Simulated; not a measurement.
# MoSN2H6, a composed functional: a self-consistent calculation at fixed positions

Program: an electronic-structure code (development build), plane waves with its own PAW datasets. The system is an isolated atom, molecule or cluster in a periodic box.

## Input

Lengths are in Å, energies in eV and positions fractional. Keys for the starting density, mixing and convergence are left out.

```yaml
crystal:
  lattice:
    - [14.992922, 0.0, 0.0]
    - [0.0, 14.009247, 0.0]
    - [0.0, 0.0, 12.4242]
  atoms:
    - { symbol: Mo, position: [0.497201944, 0.51507427, 0.582322178], spin: 2 }
    - { symbol: S, position: [0.470737586, 0.354086425, 0.600740144] }
    - { symbol: "N", position: [0.383534619, 0.572348533, 0.498477112] }
    - { symbol: H, position: [0.37395451, 0.541140393, 0.426754552] }
    - { symbol: H, position: [0.330855071, 0.567184311, 0.542767738] }
    - { symbol: H, position: [0.395091789, 0.645913575, 0.485471505] }
    - { symbol: "N", position: [0.614206639, 0.52731083, 0.474261288] }
    - { symbol: H, position: [0.599556895, 0.493185792, 0.399259856] }
    - { symbol: H, position: [0.62686085, 0.596345347, 0.459952526] }
    - { symbol: H, position: [0.669144929, 0.494519137, 0.503949172] }
kpoints:
  mp_grid: { grid: [1, 1, 1], shift: [0, 0, 0] }
magnetization:
  spin_polarized: true
scf:
  occupations: { method: fermi_dirac }
hamiltonian:
  pseudopotentials: { kind: paw }
  xc:
    exchange: pbe
    correlation: pbe
    exx: { coeff: 0.23, omega: 0.243 }
basis:
  ecutwfc: 420
```

## Result

- Free energy: -6721.8363 eV per cell, -672.1836 eV per atom (its zero depends on the PAW datasets)
- Energy extrapolated to zero smearing: -6721.8293 eV per cell
- Valence electrons: 36
- k-points at the start of the run: 1
- Spin: collinear
- Total spin moment of the cell: about 4.0 μB

Electrons near each atom are the smooth valence density's integral over a sphere (radii in Å: Mo 1.40, S 1.32, N 1.02, H 0.66). The spheres may overlap, only waves up to 11 Å⁻¹ are summed, and the values aren't ionic charges. The spin moments are the program's own, from other spheres that don't overlap.

| Atom | Electrons | Spin moment, μB |
|---|---|---|
| Mo 1 | 12.51 | 1.91 |
| S 2 | 5.24 | -0.01 |
| N 3 | 5.57 | -0.01 |
| H 4 | 0.98 | 0.01 |
| H 5 | 1.06 | 0.01 |
| H 6 | 0.89 | 0.01 |
| N 7 | 5.49 | 0.00 |
| H 8 | 0.86 | 0.01 |
| H 9 | 0.99 | 0.00 |
| H 10 | 0.96 | 0.00 |

Long-wave Fourier components of the smooth valence density, as its integral over the cell times exp(-iG·r), in electrons:

| h k l | d, Å | Re | Im |
|---|---|---|---|
| 1 0 0 | 14.993 | -30.8 | -1.45 |
| 0 1 0 | 14.009 | -31.2 | 1.05 |
| 0 0 1 | 12.424 | -31.3 | 8.66 |
| 1 1 0 | 10.236 | 27.1 | 0.55 |
| 1 -1 0 | 10.236 | 26.0 | 0.46 |
| 1 0 1 | 9.566 | 28.0 | -7.46 |
| 1 0 -1 | 9.566 | 24.9 | 9.88 |
| 0 1 1 | 9.295 | 29.8 | -8.78 |
| 0 1 -1 | 9.295 | 24.9 | 5.09 |
| 1 1 1 | 7.900 | -27.3 | 7.00 |
| 1 1 -1 | 7.900 | -20.3 | -6.30 |
| 1 -1 1 | 7.900 | -21.3 | 6.28 |
| 1 -1 -1 | 7.900 | -23.3 | -8.52 |
| 2 0 0 | 7.497 | 18.6 | 2.48 |

This state isn't known to be the ground state.
